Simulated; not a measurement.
# Lu2N5C3, a composed functional: a self-consistent calculation at fixed positions

Program: an electronic-structure code (development build), plane waves with its own PAW datasets. The cell is a crystal's, with a point defect. It was generated, and needn't be a real material.

## Input

Lengths are in Å, energies in eV and positions fractional. Keys for the starting density, mixing and convergence are left out.

```yaml
crystal:
  lattice:
    - [3.211784, 1.851374, 4.99699]
    - [-3.223334, 1.85196, 5.004176]
    - [-0.005267, -3.700347, 4.999481]
  atoms:
    - { symbol: Lu, position: [0.17829, 0.168779, 0.163311] }
    - { symbol: Lu, position: [0.817816, 0.844962, 0.824358] }
    - { symbol: "N", position: [0.803147, 0.408149, 0.028811] }
    - { symbol: "N", position: [0.002126, 0.831216, 0.410349] }
    - { symbol: "N", position: [0.407424, 0.003222, 0.826414] }
    - { symbol: "N", position: [0.603977, 0.174113, 0.970088] }
    - { symbol: "N", position: [0.188811, 0.981059, 0.591806] }
    - { symbol: C, position: [0.289509, 0.004541, 0.699484] }
    - { symbol: C, position: [0.710967, 0.298764, 0.999176] }
    - { symbol: C, position: [0.007583, 0.708527, 0.293392] }
kpoints:
  mp_grid: { grid: [4, 4, 4], shift: [0.5, 0.5, 0.0] }
magnetization:
  spin_polarized: false
scf:
  occupations: { method: fermi_dirac }
  lower_state_search: "off"
hamiltonian:
  pseudopotentials: { kind: paw }
  xc: { exchange: pbe, correlation: pbe }
basis:
  ecutwfc: 420
```

## Result

- Free energy: -32140.8008 eV per cell, -3214.0801 eV per atom (its zero depends on the PAW datasets)
- Energy extrapolated to zero smearing: -32140.7180 eV per cell
- Valence electrons: 87
- k-points at the start of the run: 32
- Spin: not polarised

Electrons near each atom are the smooth valence density's integral over a sphere (radii in Å: Lu 1.40, N 1.02, C 1.06). The spheres may overlap, only waves up to 11 Å⁻¹ are summed, and the values aren't ionic charges.

| Atom | Electrons |
|---|---|
| Lu 1 | 22.85 |
| Lu 2 | 22.94 |
| N 3 | 5.41 |
| N 4 | 5.25 |
| N 5 | 5.25 |
| N 6 | 5.17 |
| N 7 | 5.41 |
| C 8 | 5.09 |
| C 9 | 5.00 |
| C 10 | 4.11 |

Long-wave Fourier components of the smooth valence density, as its integral over the cell times exp(-iG·r), in electrons:

| h k l | d, Å | Re | Im |
|---|---|---|---|
| 0 1 0 | 5.224 | 33.3 | -2.98 |
| 1 0 0 | 5.216 | 20.1 | 0.33 |
| 0 0 1 | 5.206 | 25.3 | 4.79 |
| 1 1 1 | 5.000 | -31.7 | -4.89 |
| 0 1 1 | 4.474 | -21.4 | -3.50 |
| 1 0 1 | 4.466 | -26.8 | 2.22 |
| 1 1 0 | 4.463 | -18.5 | -1.52 |
| 1 -1 0 | 3.218 | 25.7 | -16.4 |
| 0 1 -1 | 3.209 | 26.0 | -21.8 |
| 1 0 -1 | 3.208 | 21.5 | 17.0 |
| 1 2 1 | 3.114 | -11.2 | 3.83 |
| 2 1 1 | 3.108 | -8.45 | -3.83 |
| 1 1 2 | 3.107 | -15.9 | -2.47 |
| 1 -1 -1 | 2.738 | 7.34 | 3.79 |

This state isn't known to be the ground state.
